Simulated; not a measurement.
# H2Sn2Ga2Ca2, r2SCAN: a self-consistent calculation at fixed positions

Program: an electronic-structure code (development build), plane waves with its own PAW datasets. The cell is strained, with displaced atoms. It was generated, and needn't be a real material.

## Input

Lengths are in Å, energies in eV and positions fractional. Keys for the starting density, mixing and convergence are left out.

```yaml
crystal:
  lattice:
    - [6.477315, 3.70399, -0.296346]
    - [-2.26141, 3.881188, 0.061364]
    - [-0.202621, -0.036711, 5.065017]
  atoms:
    - { symbol: H, position: [0.334884, 0.990519, 0.965025] }
    - { symbol: H, position: [0.829378, 0.510316, 0.970208] }
    - { symbol: Sn, position: [0.16139, 0.480498, 0.420519] }
    - { symbol: Sn, position: [0.676218, 0.996462, 0.43862] }
    - { symbol: Ga, position: [0.333079, 0.97363, 0.641751] }
    - { symbol: Ga, position: [0.828982, 0.496162, 0.625636] }
    - { symbol: Ca, position: [0.99526, 0.979925, 0.988064] }
    - { symbol: Ca, position: [0.498468, 0.512827, 0.004318] }
kpoints:
  mp_grid: { grid: [3, 4, 4], shift: [0.5, 0.5, 0.5] }
magnetization:
  spin_polarized: false
scf:
  occupations: { method: fermi_dirac }
  lower_state_search: "off"
hamiltonian:
  pseudopotentials: { kind: paw }
  xc: r2scan
total_charge: -1
basis:
  ecutwfc: 500
```

## Result

- Free energy: -23327.3477 eV per cell, -2915.9185 eV per atom (its zero depends on the PAW datasets)
- Energy extrapolated to zero smearing: -23327.2990 eV per cell
- Valence electrons: 77
- k-points at the start of the run: 24
- Spin: not polarised

Electrons near each atom are the smooth valence density's integral over a sphere (radii in Å: H 0.66, Sn 1.40, Ga 1.40, Ca 1.40). The spheres may overlap, only waves up to 11 Å⁻¹ are summed, and the values aren't ionic charges.

| Atom | Electrons |
|---|---|
| H 1 | 0.69 |
| H 2 | 0.66 |
| Sn 3 | 12.35 |
| Sn 4 | 12.42 |
| Ga 5 | 12.24 |
| Ga 6 | 12.25 |
| Ca 7 | 8.44 |
| Ca 8 | 8.43 |

Long-wave Fourier components of the smooth valence density, as its integral over the cell times exp(-iG·r), in electrons:

| h k l | d, Å | Re | Im |
|---|---|---|---|
| 1 0 0 | 7.445 | 0.73 | 0.92 |
| 0 0 1 | 5.052 | -18.3 | 7.70 |
| 0 1 0 | 4.491 | -0.10 | 2.10 |
| 1 0 -1 | 4.340 | -0.59 | -0.78 |
| 1 0 1 | 4.037 | -0.94 | -2.13 |
| 1 -1 0 | 3.856 | -7.65 | -0.36 |
| 1 1 0 | 3.834 | -6.75 | -3.20 |
| 2 0 0 | 3.722 | -8.53 | 2.72 |
| 0 1 1 | 3.402 | -1.36 | 3.41 |
| 0 1 -1 | 3.312 | 1.84 | -0.76 |
| 1 -1 -1 | 3.164 | 6.08 | -0.29 |
| 2 0 -1 | 3.115 | 43.4 | 7.37 |
| 1 1 -1 | 3.079 | 5.08 | -0.73 |
| 1 1 1 | 3.029 | 41.9 | -3.29 |

This state isn't known to be the ground state.
